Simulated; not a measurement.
# Re4F24K8C, a composed functional: a self-consistent calculation at fixed positions

Program: an electronic-structure code (development build), plane waves with its own PAW datasets. The cell is a crystal's, with a point defect. It was generated, and needn't be a real material.

## Input

Lengths are in Å, energies in eV and positions fractional. Keys for the starting density, mixing and convergence are left out.

```yaml
crystal:
  lattice:
    - [8.65297, 4.954591, -4.628765]
    - [-2.9469, 4.972241, 4.527922]
    - [2.861661, -5.013764, 4.519376]
  atoms:
    - { symbol: Re, position: [0.996203, 0.007213, 0.006588] }
    - { symbol: Re, position: [0.001589, 0.499024, 0.505094] }
    - { symbol: Re, position: [0.502228, 0.508897, 0.011002] }
    - { symbol: Re, position: [0.497645, 0.996822, 0.499382] }
    - { symbol: F, position: [0.166687, 0.19333, 0.206467] }
    - { symbol: F, position: [0.174127, 0.702705, 0.690971] }
    - { symbol: F, position: [0.66113, 0.692102, 0.194313] }
    - { symbol: F, position: [0.655508, 0.188119, 0.692213] }
    - { symbol: F, position: [0.41474, 0.194568, 0.452607] }
    - { symbol: F, position: [0.432107, 0.699657, 0.958878] }
    - { symbol: F, position: [0.916916, 0.705126, 0.44721] }
    - { symbol: F, position: [0.920896, 0.198378, 0.962767] }
    - { symbol: F, position: [0.41366, 0.441405, 0.188817] }
    - { symbol: F, position: [0.411924, 0.945384, 0.691676] }
    - { symbol: F, position: [0.91766, 0.959135, 0.200367] }
    - { symbol: F, position: [0.911868, 0.447751, 0.685647] }
    - { symbol: F, position: [0.084487, 0.54444, 0.310953] }
    - { symbol: F, position: [0.076324, 0.050443, 0.808723] }
    - { symbol: F, position: [0.582035, 0.045236, 0.295419] }
    - { symbol: F, position: [0.577055, 0.548395, 0.800198] }
    - { symbol: F, position: [0.077622, 0.798629, 0.042363] }
    - { symbol: F, position: [0.079989, 0.302559, 0.555785] }
    - { symbol: F, position: [0.574425, 0.300468, 0.038372] }
    - { symbol: F, position: [0.584745, 0.808638, 0.551] }
    - { symbol: F, position: [0.335517, 0.788611, 0.301161] }
    - { symbol: F, position: [0.329412, 0.296112, 0.806204] }
    - { symbol: F, position: [0.840832, 0.308228, 0.301595] }
    - { symbol: F, position: [0.831682, 0.804256, 0.800711] }
    - { symbol: K, position: [0.16413, 0.985354, 0.473605] }
    - { symbol: K, position: [0.166478, 0.489171, 0.977085] }
    - { symbol: K, position: [0.662896, 0.484508, 0.485207] }
    - { symbol: K, position: [0.673056, 0.982845, 0.981265] }
    - { symbol: K, position: [0.332133, 0.020836, 0.028209] }
    - { symbol: K, position: [0.336146, 0.518179, 0.519714] }
    - { symbol: K, position: [0.829029, 0.52766, 0.013892] }
    - { symbol: K, position: [0.824466, 0.016506, 0.519574] }
    - { symbol: C, position: [0.99747, 0.332016, 0.198998] }
kpoints:
  mp_grid: { grid: [2, 3, 3], shift: [0.5, 0.0, 0.0] }
magnetization:
  spin_polarized: false
scf:
  occupations: { method: cold, width: 0.2927 }
  lower_state_search: "off"
hamiltonian:
  pseudopotentials: { kind: paw }
  xc: { exchange: r2scan, correlation: pbe }
basis:
  ecutwfc: 500
```

## Result

- Free energy: -75553.9635 eV per cell, -2041.9990 eV per atom (its zero depends on the PAW datasets)
- Energy extrapolated to zero smearing: -75553.7021 eV per cell
- Valence electrons: 304
- k-points at the start of the run: 9
- Spin: not polarised

Electrons near each atom are the smooth valence density's integral over a sphere (radii in Å: Re 1.40, F 0.96, K 1.40, C 1.06). The spheres may overlap, only waves up to 11 Å⁻¹ are summed, and the values aren't ionic charges.

| Atom | Electrons |
|---|---|
| Re 1 | 14.53 |
| Re 2 | 14.52 |
| Re 3 | 14.67 |
| Re 4 | 14.39 |
| F 5 | 6.81 |
| F 6 | 6.79 |
| F 7 | 6.85 |
| F 8 | 6.83 |
| F 9 | 6.78 |
| F 10 | 6.83 |
| F 11 | 6.75 |
| F 12 | 6.90 |
| F 13 | 6.81 |
| F 14 | 6.78 |
| F 15 | 6.81 |
| F 16 | 6.82 |
| F 17 | 6.92 |
| F 18 | 6.79 |
| F 19 | 6.77 |
| F 20 | 6.78 |
| F 21 | 6.78 |
| F 22 | 6.79 |
| F 23 | 6.79 |
| F 24 | 6.80 |
| F 25 | 6.80 |
| F 26 | 6.76 |
| F 27 | 6.83 |
| F 28 | 6.79 |
| K 29 | 7.83 |
| K 30 | 7.84 |
| K 31 | 7.83 |
| K 32 | 7.84 |
| K 33 | 7.83 |
| K 34 | 7.84 |
| K 35 | 7.84 |
| K 36 | 7.83 |
| C 37 | 3.86 |

Long-wave Fourier components of the smooth valence density, as its integral over the cell times exp(-iG·r), in electrons:

| h k l | d, Å | Re | Im |
|---|---|---|---|
| 1 0 0 | 9.922 | 2.59 | 0.19 |
| 1 -1 0 | 6.752 | 0.77 | 6.21 |
| 1 0 -1 | 6.726 | 1.44 | 4.62 |
| 0 0 1 | 6.673 | 0.57 | -4.71 |
| 0 1 0 | 6.664 | -0.66 | -2.41 |
| 0 1 -1 | 5.776 | 2.89 | -1.75 |
| 1 -1 1 | 5.006 | 51.3 | 1.06 |
| 1 1 -1 | 4.978 | 50.4 | -0.73 |
| 2 0 0 | 4.961 | 49.9 | 0.75 |
| 2 -1 0 | 4.899 | -2.93 | 4.66 |
| 2 0 -1 | 4.876 | 0.89 | 4.67 |
| 1 0 1 | 4.815 | -0.37 | -2.10 |
| 1 1 0 | 4.799 | -2.44 | -4.11 |
| 1 -1 -1 | 4.523 | 45.9 | 1.22 |

This state isn't known to be the ground state.
